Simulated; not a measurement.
# Mn4Se8H4, PBE: a self-consistent calculation at fixed positions

Program: an electronic-structure code (development build), plane waves with its own PAW datasets. The cell is a known structure type with other elements put in, then strained and with its atoms displaced. It was generated, and needn't be a real material.

## Input

Lengths are in Å, energies in eV and positions fractional. Keys for the starting density, mixing and convergence are left out.

```yaml
crystal:
  lattice:
    - [6.630333, -0.040796, 0.004447]
    - [-0.040589, 6.656248, -0.01253]
    - [-2.732862, 0.005369, 6.100439]
  atoms:
    - { symbol: Mn, position: [0.762303, 0.008802, 0.751398] }
    - { symbol: Mn, position: [0.239672, 0.506968, 0.750936] }
    - { symbol: Mn, position: [0.240526, 0.992437, 0.242284] }
    - { symbol: Mn, position: [0.760956, 0.487397, 0.257636] }
    - { symbol: Se, position: [0.879145, 0.128059, 0.122554] }
    - { symbol: Se, position: [0.121639, 0.627843, 0.375544] }
    - { symbol: Se, position: [0.126435, 0.874164, 0.877852] }
    - { symbol: Se, position: [0.880073, 0.372594, 0.622493] }
    - { symbol: Se, position: [0.375785, 0.125481, 0.631493] }
    - { symbol: Se, position: [0.625593, 0.626893, 0.873006] }
    - { symbol: Se, position: [0.626798, 0.873131, 0.37325] }
    - { symbol: Se, position: [0.376971, 0.37675, 0.131033] }
    - { symbol: H, position: [0.283304, 0.027373, 0.720606] }
    - { symbol: H, position: [0.723723, 0.527358, 0.780449] }
    - { symbol: H, position: [0.712496, 0.972401, 0.274239] }
    - { symbol: H, position: [0.289468, 0.472646, 0.228863] }
kpoints:
  mp_grid: { grid: [3, 3, 3], shift: [0.5, 0.0, 0.5] }
magnetization:
  spin_polarized: false
scf:
  occupations: { method: fermi_dirac, width: 0.0258 }
  lower_state_search: "off"
hamiltonian:
  pseudopotentials: { kind: paw }
  xc: pbe
basis:
  ecutwfc: 420
```

## Result

- Free energy: -59404.9158 eV per cell, -3712.8072 eV per atom (its zero depends on the PAW datasets)
- Energy extrapolated to zero smearing: -59404.8922 eV per cell
- Valence electrons: 192
- k-points at the start of the run: 14
- Spin: not polarised

Electrons near each atom are the smooth valence density's integral over a sphere (radii in Å: Mn 1.40, Se 1.40, H 0.66). The spheres may overlap, only waves up to 11 Å⁻¹ are summed, and the values aren't ionic charges.

| Atom | Electrons |
|---|---|
| Mn 1 | 14.47 |
| Mn 2 | 14.49 |
| Mn 3 | 14.47 |
| Mn 4 | 14.52 |
| Se 5 | 15.04 |
| Se 6 | 15.03 |
| Se 7 | 15.06 |
| Se 8 | 15.08 |
| Se 9 | 15.48 |
| Se 10 | 15.43 |
| Se 11 | 15.48 |
| Se 12 | 15.50 |
| H 13 | 1.04 |
| H 14 | 0.95 |
| H 15 | 1.01 |
| H 16 | 1.01 |

Long-wave Fourier components of the smooth valence density, as its integral over the cell times exp(-iG·r), in electrons:

| h k l | d, Å | Re | Im |
|---|---|---|---|
| 0 1 0 | 6.656 | -0.03 | -0.38 |
| 0 0 1 | 6.102 | 0.35 | -0.09 |
| 1 0 0 | 6.052 | 3.69 | -0.15 |
| 1 0 -1 | 5.586 | -0.52 | -1.43 |
| 1 -1 0 | 4.506 | -2.08 | 0.23 |
| 0 1 -1 | 4.506 | 1.49 | -0.55 |
| 0 1 1 | 4.490 | 1.50 | 0.81 |
| 1 1 0 | 4.450 | 2.12 | -0.59 |
| 1 -1 -1 | 4.296 | 46.5 | -0.20 |
| 1 1 -1 | 4.261 | 46.5 | 0.39 |
| 1 0 1 | 3.621 | 0.03 | -1.30 |
| 0 2 0 | 3.328 | 44.7 | 0.61 |
| 1 0 -2 | 3.324 | 3.89 | 1.16 |
| 2 0 -1 | 3.300 | -0.29 | 0.20 |

This state isn't known to be the ground state.
